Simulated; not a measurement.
# Li2PbSiS3, a composed functional: a self-consistent calculation at fixed positions

Program: an electronic-structure code (development build), plane waves with its own PAW datasets. The cell is a crystal's, with a point defect. It was generated, and needn't be a real material.

## Input

Lengths are in Å, energies in eV and positions fractional. Keys for the starting density, mixing and convergence are left out.

```yaml
crystal:
  lattice:
    - [-3.24196, 3.208517, 3.88874]
    - [3.2616, -3.209246, 3.90576]
    - [3.185968, 3.153253, -3.889349]
  atoms:
    - { symbol: Li, position: [0.741674, 0.252057, 0.478941] }
    - { symbol: Li, position: [0.333015, 0.759253, 0.546673] }
    - { symbol: Pb, position: [0.49217, 0.496274, 0.973905] }
    - { symbol: Si, position: [0.003019, 0.970793, 0.97984] }
    - { symbol: S, position: [0.370423, 0.380185, 0.413439] }
    - { symbol: S, position: [0.956492, 0.927223, 0.606561] }
    - { symbol: S, position: [0.026173, 0.652988, 0.969444] }
kpoints:
  mp_grid: { grid: [2, 2, 3], shift: [0, 0, 0] }
magnetization:
  spin_polarized: false
scf:
  occupations: { method: methfessel_paxton, width: 0.0194 }
hamiltonian:
  pseudopotentials: { kind: paw }
  xc:
    exchange: hjs_pbesol
    correlation: pbesol
    exx: { coeff: 0.249, omega: 0.267 }
total_charge: -2
basis:
  ecutwfc: 420
```

## Result

The hybrid ran on the mesh above. Its free energy and density were then corrected to a 4×4×4 mesh, by adding the change that a PBEsol run showed between the two meshes.

- Free energy: -15493.1965 eV per cell, -2213.3138 eV per atom (its zero depends on the PAW datasets)
- Valence electrons: 44
- k-points at the start of the run: 8
- Spin: not polarised

Electrons near each atom are the smooth valence density's integral over a sphere (radii in Å: Li 1.40, Pb 1.40, Si 1.40, S 1.32). The spheres may overlap, only waves up to 11 Å⁻¹ are summed, and the values aren't ionic charges.

| Atom | Electrons |
|---|---|
| Li 1 | 2.73 |
| Li 2 | 2.82 |
| Pb 3 | 12.06 |
| Si 4 | 4.28 |
| S 5 | 5.49 |
| S 6 | 5.61 |
| S 7 | 5.71 |

Long-wave Fourier components of the smooth valence density, as its integral over the cell times exp(-iG·r), in electrons:

| h k l | d, Å | Re | Im |
|---|---|---|---|
| 0 1 0 | 4.980 | -10.0 | 2.82 |
| 1 0 -1 | 4.955 | -2.05 | -3.00 |
| 0 1 -1 | 4.928 | -6.55 | 2.63 |
| 1 0 0 | 4.928 | -4.01 | -2.91 |
| 1 -1 0 | 4.568 | 13.8 | -2.82 |
| 0 0 1 | 4.489 | 5.47 | 3.60 |
| 1 1 -1 | 3.897 | 3.58 | -3.18 |
| 1 -1 -1 | 3.223 | 4.90 | -3.50 |
| 1 -1 1 | 3.180 | 6.21 | -1.28 |
| 0 2 -1 | 2.970 | 8.84 | -7.58 |
| 2 0 -1 | 2.959 | 11.7 | -7.85 |
| 1 1 0 | 2.948 | 12.6 | 6.67 |
| 1 1 -2 | 2.938 | 12.7 | 3.87 |
| 1 -2 0 | 2.719 | -5.23 | 1.91 |

This state isn't known to be the ground state.
